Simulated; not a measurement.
# Ga3Pt5, r2SCAN: a self-consistent calculation at fixed positions

Program: an electronic-structure code (development build), plane waves with its own PAW datasets. The cell is strained, with displaced atoms. It was generated, and needn't be a real material.

## Input

Lengths are in Å, energies in eV and positions fractional. Keys for the starting density, mixing and convergence are left out.

```yaml
crystal:
  lattice:
    - [4.226024, 3.902773, -0.153724]
    - [4.1238, -3.792428, -0.020507]
    - [0.085651, 0.070691, -3.956363]
  atoms:
    - { symbol: Ga, position: [0.294142, 0.250218, 0.439177] }
    - { symbol: Ga, position: [0.791425, 0.740902, 0.541647] }
    - { symbol: Pt, position: [0.519822, 0.99859, 0.987359] }
    - { symbol: Pt, position: [0.982052, 0.486249, 0.019375] }
    - { symbol: Pt, position: [0.515946, 0.524478, 0.961947] }
    - { symbol: Ga, position: [0.012591, 0.995866, 0.0022] }
    - { symbol: Pt, position: [0.23318, 0.762957, 0.525876] }
    - { symbol: Pt, position: [0.753089, 0.215187, 0.51818] }
kpoints:
  mp_grid: { grid: [3, 3, 5], shift: [0.5, 0.5, 0.0] }
magnetization:
  spin_polarized: false
scf:
  occupations: { method: fermi_dirac }
  lower_state_search: "off"
hamiltonian:
  pseudopotentials: { kind: paw }
  xc: r2scan
basis:
  ecutwfc: 500
```

## Result

- Free energy: -74057.9903 eV per cell, -9257.2488 eV per atom (its zero depends on the PAW datasets)
- Energy extrapolated to zero smearing: -74057.9412 eV per cell
- Valence electrons: 129
- k-points at the start of the run: 23
- Spin: not polarised

Electrons near each atom are the smooth valence density's integral over a sphere (radii in Å: Ga 1.40, Pt 1.40). The spheres may overlap, only waves up to 11 Å⁻¹ are summed, and the values aren't ionic charges.

| Atom | Electrons |
|---|---|
| Ga 1 | 12.02 |
| Ga 2 | 12.21 |
| Pt 3 | 17.11 |
| Pt 4 | 17.04 |
| Pt 5 | 17.07 |
| Ga 6 | 12.12 |
| Pt 7 | 17.03 |
| Pt 8 | 17.10 |

Long-wave Fourier components of the smooth valence density, as its integral over the cell times exp(-iG·r), in electrons:

| h k l | d, Å | Re | Im |
|---|---|---|---|
| 1 0 0 | 5.727 | -2.23 | 4.47 |
| 0 1 0 | 5.584 | 0.17 | 1.77 |
| 1 1 0 | 4.171 | 3.52 | 2.93 |
| 0 0 1 | 3.952 | 3.89 | 4.96 |
| 1 -1 0 | 3.845 | -9.10 | -4.30 |
| 1 0 1 | 3.338 | -8.98 | -0.81 |
| 0 1 1 | 3.230 | -11.7 | 0.35 |
| 0 1 -1 | 3.221 | 2.52 | 0.78 |
| 1 0 -1 | 3.173 | 2.18 | 5.86 |
| 1 1 1 | 2.931 | -6.00 | -3.73 |
| 2 0 0 | 2.863 | 3.47 | 3.53 |
| 1 1 -1 | 2.811 | -6.14 | -16.4 |
| 1 -1 1 | 2.804 | 1.89 | 4.05 |
| 0 2 0 | 2.792 | 2.03 | -4.35 |

This state isn't known to be the ground state.
